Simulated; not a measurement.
# Ni2S2, PBE0: a self-consistent calculation at fixed positions

Program: an electronic-structure code (development build), plane waves with its own PAW datasets. The cell is a crystal's, with a point defect. It was generated, and needn't be a real material.

## Input

Lengths are in Å, energies in eV and positions fractional. Keys for the starting density, mixing and convergence are left out.

```yaml
crystal:
  lattice:
    - [4.203646, 0.023307, -0.110182]
    - [0.06182, 4.101689, 0.097627]
    - [-0.071448, 0.136084, 4.059899]
  atoms:
    - { symbol: Ni, position: [0.497513, 0.244302, 0.765887], spin: 2.0 }
    - { symbol: Ni, position: [0.224876, 0.752956, 0.449565], spin: 2.0 }
    - { symbol: S, position: [0.282192, 0.233767, 0.323913] }
    - { symbol: S, position: [0.735322, 0.741449, 0.698238] }
kpoints:
  mp_grid: { grid: [4, 5, 5], shift: [0, 0, 0] }
magnetization:
  spin_polarized: true
scf:
  occupations: { method: fermi_dirac }
hamiltonian:
  pseudopotentials: { kind: paw }
  xc: pbe0
basis:
  ecutwfc: 420
```

## Result

- Free energy: -13481.8345 eV per cell, -3370.4586 eV per atom (its zero depends on the PAW datasets)
- Energy extrapolated to zero smearing: -13481.8341 eV per cell
- Valence electrons: 48
- k-points at the start of the run: 51
- Spin: collinear
- Total spin moment of the cell: about 2.0 μB

Electrons near each atom are the smooth valence density's integral over a sphere (radii in Å: Ni 1.38, S 1.32). The spheres may overlap, only waves up to 11 Å⁻¹ are summed, and the values aren't ionic charges. The spin moments are the program's own, from other spheres that don't overlap.

| Atom | Electrons | Spin moment, μB |
|---|---|---|
| Ni 1 | 17.86 | 1.30 |
| Ni 2 | 17.99 | 0.27 |
| S 3 | 5.90 | 0.12 |
| S 4 | 5.42 | 0.08 |

Long-wave Fourier components of the smooth valence density, as its integral over the cell times exp(-iG·r), in electrons:

| h k l | d, Å | Re | Im |
|---|---|---|---|
| 1 0 0 | 4.200 | -14.0 | -15.2 |
| 0 1 0 | 4.096 | 1.02 | 0.05 |
| 0 0 1 | 4.052 | -15.9 | 10.5 |
| 1 0 -1 | 2.984 | 5.61 | 26.9 |
| 0 1 1 | 2.968 | 12.6 | -13.7 |
| 1 1 0 | 2.966 | 7.57 | 15.2 |
| 1 -1 0 | 2.900 | -8.56 | -16.3 |
| 1 0 1 | 2.853 | -11.1 | -0.80 |
| 0 1 -1 | 2.801 | -13.1 | -13.4 |
| 1 -1 -1 | 2.443 | -0.73 | -2.51 |
| 1 1 1 | 2.405 | -21.2 | -4.78 |
| 1 1 -1 | 2.382 | 0.81 | 3.88 |
| 1 -1 1 | 2.282 | 20.3 | 4.45 |
| 2 0 0 | 2.100 | -1.45 | -2.83 |

This state isn't known to be the ground state.
